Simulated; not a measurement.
# F6MoNa, RPBE with spin-orbit coupling: a self-consistent calculation at fixed positions

Program: an electronic-structure code (development build), plane waves with its own PAW datasets. The cell matches entry 1535938 of the Crystallography Open Database, at 0.999 times its volume per atom.

## Input

Lengths are in Å, energies in eV and positions fractional. Keys for the starting density, mixing and convergence are left out.

```yaml
crystal:
  lattice:
    - [0.0, 4.09566, 4.09566]
    - [4.09566, 0.0, 4.09566]
    - [4.09566, 4.09566, 0.0]
  atoms:
    - { symbol: F, position: [0.788, 0.212, 0.212] }
    - { symbol: F, position: [0.212, 0.788, 0.212] }
    - { symbol: F, position: [0.212, 0.788, 0.788] }
    - { symbol: F, position: [0.788, 0.212, 0.788] }
    - { symbol: F, position: [0.212, 0.212, 0.788] }
    - { symbol: F, position: [0.788, 0.788, 0.212] }
    - { symbol: Mo, position: [0.0, 0.0, 0.0], spin: 2, spin_axis: [0.70711, 0.70711, 0.0] }
    - { symbol: Na, position: [0.5, 0.5, 0.5] }
kpoints:
  mp_grid: { grid: [4, 4, 4], shift: [0.0, 0.0, 0.0] }
magnetization:
  noncollinear: true
  spin_orbit: true
scf:
  occupations: { method: fermi_dirac }
hamiltonian:
  pseudopotentials: { kind: paw_fr }
  xc: rpbe
basis:
  ecutwfc: 420
```

## Result

- Free energy: -11317.5535 eV per cell, -1414.6942 eV per atom (its zero depends on the PAW datasets)
- Energy extrapolated to zero smearing: -11317.4660 eV per cell
- Valence electrons: 65
- k-points at the start of the run: 18
- Spin: spinor wavefunctions
- Total spin moment of the cell: about (0.7, 0.7, 0.0) μB

Electrons near each atom are the smooth valence density's integral over a sphere (radii in Å: F 0.96, Mo 1.40, Na 1.40). The spheres may overlap, only waves up to 11 Å⁻¹ are summed, and the values aren't ionic charges. The spin moments are the program's own, under a smooth weight round each atom that overlaps its neighbours', so an atom can show some of a neighbour's spin and they needn't add up to the total.

| Atom | Electrons | Spin moment (x, y, z), μB |
|---|---|---|
| F 1 | 6.87 | 0.08, 0.08, 0.00 |
| F 2 | 6.87 | 0.08, 0.08, 0.00 |
| F 3 | 6.87 | 0.08, 0.08, 0.00 |
| F 4 | 6.87 | 0.08, 0.08, 0.00 |
| F 5 | 6.87 | 0.08, 0.08, 0.00 |
| F 6 | 6.87 | 0.08, 0.08, 0.00 |
| Mo 7 | 16.24 | 0.46, 0.46, 0.00 |
| Na 8 | 8.27 | 0.00, 0.00, 0.00 |

Long-wave Fourier components of the smooth valence density, as its integral over the cell times exp(-iG·r), in electrons:

| h k l | d, Å | Re | Im |
|---|---|---|---|
| 0 0 1 | 4.729 | 11.8 | 0.00 |
| 0 1 0 | 4.729 | 11.8 | 0.00 |
| 1 0 0 | 4.729 | 11.8 | 0.00 |
| 1 1 1 | 4.729 | 11.8 | 0.00 |
| 0 1 1 | 4.096 | 30.7 | 0.00 |
| 1 0 1 | 4.096 | 30.7 | 0.00 |
| 1 1 0 | 4.096 | 30.7 | 0.00 |
| 0 1 -1 | 2.896 | 5.47 | 0.00 |
| 1 0 -1 | 2.896 | 5.47 | 0.00 |
| 1 1 2 | 2.896 | 5.47 | 0.00 |
| 1 2 1 | 2.896 | 5.47 | 0.00 |
| 1 -1 0 | 2.896 | 5.47 | 0.00 |
| 2 1 1 | 2.896 | 5.47 | 0.00 |
| 0 1 2 | 2.470 | -1.79 | 0.00 |

This state isn't known to be the ground state.
